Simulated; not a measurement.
# B16Ir16Eu8, PBE: a self-consistent calculation at fixed positions

Program: an electronic-structure code (development build), plane waves with its own PAW datasets. The cell is a slab in vacuum. It was generated, and needn't be a real material.

## Input

Lengths are in Å, energies in eV and positions fractional. Keys for the starting density, mixing and convergence are left out.

```yaml
crystal:
  lattice:
    - [5.392096, 0.0, 0.0]
    - [1.38173, -5.73602, 0.0]
    - [0.0, 0.0, 34.85778252]
  atoms:
    - { symbol: B, position: [0.797288, 0.193384, 0.25310401] }
    - { symbol: B, position: [0.302648, 0.822658, 0.38935408] }
    - { symbol: B, position: [0.795456, 0.483992, 0.52603586] }
    - { symbol: B, position: [0.296777, 0.125565, 0.66441953] }
    - { symbol: B, position: [0.330191, 0.059068, 0.30240079] }
    - { symbol: B, position: [0.8224, 0.705155, 0.43820576] }
    - { symbol: B, position: [0.325249, 0.350326, 0.57381628] }
    - { symbol: B, position: [0.82833, 0.004798, 0.71129281] }
    - { symbol: B, position: [0.705462, 0.469556, 0.33653043] }
    - { symbol: B, position: [0.203401, 0.122185, 0.47339863] }
    - { symbol: B, position: [0.691052, 0.764386, 0.60807704] }
    - { symbol: B, position: [0.198222, 0.413226, 0.74487299] }
    - { symbol: B, position: [0.168465, 0.590449, 0.28546664] }
    - { symbol: B, position: [0.675124, 0.242265, 0.42525161] }
    - { symbol: B, position: [0.176685, 0.887257, 0.55986401] }
    - { symbol: B, position: [0.669886, 0.539851, 0.69858841] }
    - { symbol: Ir, position: [0.127746, 0.898461, 0.26014972] }
    - { symbol: Ir, position: [0.623755, 0.556335, 0.39626421] }
    - { symbol: Ir, position: [0.132458, 0.202203, 0.53370238] }
    - { symbol: Ir, position: [0.618082, 0.849093, 0.66964829] }
    - { symbol: Ir, position: [0.00066, 0.329987, 0.29594378] }
    - { symbol: Ir, position: [0.500046, 0.982705, 0.43152219] }
    - { symbol: Ir, position: [0.996634, 0.62623, 0.56906205] }
    - { symbol: Ir, position: [0.500552, 0.27939, 0.7044692] }
    - { symbol: Ir, position: [0.368804, 0.746892, 0.32870602] }
    - { symbol: Ir, position: [0.872844, 0.393089, 0.46659554] }
    - { symbol: Ir, position: [0.368229, 0.043704, 0.60312123] }
    - { symbol: Ir, position: [0.868066, 0.68946, 0.73759448] }
    - { symbol: Ir, position: [0.506363, 0.31025, 0.29409383] }
    - { symbol: Ir, position: [0.010379, 0.963933, 0.43058651] }
    - { symbol: Ir, position: [0.499799, 0.613032, 0.56523102] }
    - { symbol: Ir, position: [0.990895, 0.272279, 0.70261657] }
    - { symbol: Eu, position: [0.807674, 0.94261, 0.34682739] }
    - { symbol: Eu, position: [0.311774, 0.596185, 0.48215337] }
    - { symbol: Eu, position: [0.80745, 0.245899, 0.61847301] }
    - { symbol: Eu, position: [0.305159, 0.896622, 0.75615202] }
    - { symbol: Eu, position: [0.687754, 0.704425, 0.24384799] }
    - { symbol: Eu, position: [0.183096, 0.3599, 0.37890994] }
    - { symbol: Eu, position: [0.687949, 0.005967, 0.51630709] }
    - { symbol: Eu, position: [0.179326, 0.655256, 0.65341791] }
kpoints:
  mp_grid: { grid: [4, 3, 1], shift: [0.5, 0.0, 0.0] }
magnetization:
  spin_polarized: false
scf:
  occupations: { method: fermi_dirac }
  lower_state_search: "off"
hamiltonian:
  pseudopotentials: { kind: paw }
  xc: pbe
efield:
  axis: 3
  dipole_correction: true
basis:
  ecutwfc: 420
```

## Result

- Free energy: -263558.9295 eV per cell, -6588.9732 eV per atom (its zero depends on the PAW datasets)
- Energy extrapolated to zero smearing: -263555.4618 eV per cell
- Valence electrons: 456
- k-points at the start of the run: 6
- Spin: not polarised

Electrons near each atom are the smooth valence density's integral over a sphere (radii in Å: B 1.15, Ir 1.40, Eu 1.40). The spheres may overlap, only waves up to 11 Å⁻¹ are summed, and the values aren't ionic charges.

| Atom | Electrons |
|---|---|
| B 1 | 2.85 |
| B 2 | 3.16 |
| B 3 | 3.13 |
| B 4 | 3.15 |
| B 5 | 3.45 |
| B 6 | 3.35 |
| B 7 | 3.45 |
| B 8 | 3.35 |
| B 9 | 3.08 |
| B 10 | 3.09 |
| B 11 | 3.11 |
| B 12 | 2.85 |
| B 13 | 3.37 |
| B 14 | 3.36 |
| B 15 | 3.37 |
| B 16 | 3.56 |
| Ir 17 | 16.22 |
| Ir 18 | 16.47 |
| Ir 19 | 16.48 |
| Ir 20 | 16.43 |
| Ir 21 | 16.51 |
| Ir 22 | 16.51 |
| Ir 23 | 16.50 |
| Ir 24 | 16.50 |
| Ir 25 | 16.41 |
| Ir 26 | 16.45 |
| Ir 27 | 16.42 |
| Ir 28 | 16.29 |
| Ir 29 | 16.46 |
| Ir 30 | 16.46 |
| Ir 31 | 16.54 |
| Ir 32 | 16.56 |
| Eu 33 | 14.78 |
| Eu 34 | 14.79 |
| Eu 35 | 14.78 |
| Eu 36 | 14.72 |
| Eu 37 | 14.73 |
| Eu 38 | 14.78 |
| Eu 39 | 14.78 |
| Eu 40 | 14.78 |

Long-wave Fourier components of the smooth valence density, as its integral over the cell times exp(-iG·r), in electrons:

| h k l | d, Å | Re | Im |
|---|---|---|---|
| 0 0 1 | 34.858 | -264 | -1.01 |
| 0 0 2 | 17.429 | -38.2 | -0.35 |
| 0 0 3 | 11.619 | 82.7 | 1.13 |
| 0 0 4 | 8.714 | 38.1 | 0.37 |
| 0 0 5 | 6.972 | -46.3 | -0.46 |
| 0 0 6 | 5.810 | -42.8 | -2.30 |
| 0 1 0 | 5.736 | 3.27 | 14.9 |
| 0 1 1 | 5.660 | 3.91 | 5.75 |
| 0 1 -1 | 5.660 | -0.88 | -1.42 |
| 0 1 2 | 5.449 | -5.12 | -12.8 |
| 0 1 -2 | 5.449 | -2.74 | -13.8 |
| 1 0 0 | 5.242 | 0.00 | -0.10 |
| 1 0 1 | 5.184 | 5.55 | 0.75 |
| 1 0 -1 | 5.184 | -1.82 | 0.04 |

This state isn't known to be the ground state.
